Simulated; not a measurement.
# Ti3Hg, a composed functional: a self-consistent calculation at fixed positions

Program: an electronic-structure code (development build), plane waves with its own PAW datasets. The cell matches entry 1522698 of the Crystallography Open Database, at 0.974 times its volume per atom.

## Input

Lengths are in Å, energies in eV and positions fractional. Keys for the starting density, mixing and convergence are left out.

```yaml
crystal:
  lattice:
    - [4.128334, 0.0, 0.0]
    - [0.0, 4.128334, 0.0]
    - [0.0, 0.0, 4.128334]
  atoms:
    - { symbol: Ti, position: [0.0, 0.5, 0.5], spin: 1.0 }
    - { symbol: Ti, position: [0.5, 0.0, 0.5], spin: 1.0 }
    - { symbol: Ti, position: [0.5, 0.5, 0.0], spin: 1.0 }
    - { symbol: Hg, position: [0.0, 0.0, 0.0] }
kpoints:
  mp_grid: { grid: [4, 4, 4], shift: [0, 0, 0] }
magnetization:
  spin_polarized: true
scf:
  occupations: { method: gaussian, width: 0.0129 }
hamiltonian:
  pseudopotentials: { kind: paw }
  xc: { preset: r2scan0, exx: 0.17 }
basis:
  ecutwfc: 500
```

## Result

- Free energy: -21336.8006 eV per cell, -5334.2002 eV per atom (its zero depends on the PAW datasets)
- Energy extrapolated to zero smearing: -21336.8006 eV per cell
- Valence electrons: 56
- k-points at the start of the run: 10
- Spin: collinear
- Total spin moment of the cell: about 4.5 μB

Electrons near each atom are the smooth valence density's integral over a sphere (radii in Å: Ti 1.40, Hg 1.40). The spheres may overlap, only waves up to 11 Å⁻¹ are summed, and the values aren't ionic charges. The spin moments are the program's own, from other spheres that don't overlap.

| Atom | Electrons | Spin moment, μB |
|---|---|---|
| Ti 1 | 10.83 | 1.23 |
| Ti 2 | 10.83 | 1.23 |
| Ti 3 | 10.83 | 1.23 |
| Hg 4 | 18.95 | 0.00 |

Long-wave Fourier components of the smooth valence density, as its integral over the cell times exp(-iG·r), in electrons:

| h k l | d, Å | Re | Im |
|---|---|---|---|
| 0 0 1 | 4.128 | 6.44 | 0.00 |
| 0 1 0 | 4.128 | 6.44 | 0.00 |
| 1 0 0 | 4.128 | 6.44 | 0.00 |
| 0 1 1 | 2.919 | 5.18 | 0.00 |
| 0 1 -1 | 2.919 | 5.18 | 0.00 |
| 1 0 1 | 2.919 | 5.18 | 0.00 |
| 1 0 -1 | 2.919 | 5.18 | 0.00 |
| 1 1 0 | 2.919 | 5.18 | 0.00 |
| 1 -1 0 | 2.919 | 5.18 | 0.00 |
| 1 1 1 | 2.384 | 27.3 | 0.00 |
| 1 1 -1 | 2.384 | 27.3 | 0.00 |
| 1 -1 1 | 2.384 | 27.3 | 0.00 |
| 1 -1 -1 | 2.384 | 27.3 | 0.00 |
| 0 0 2 | 2.064 | 23.1 | 0.00 |

This state isn't known to be the ground state.
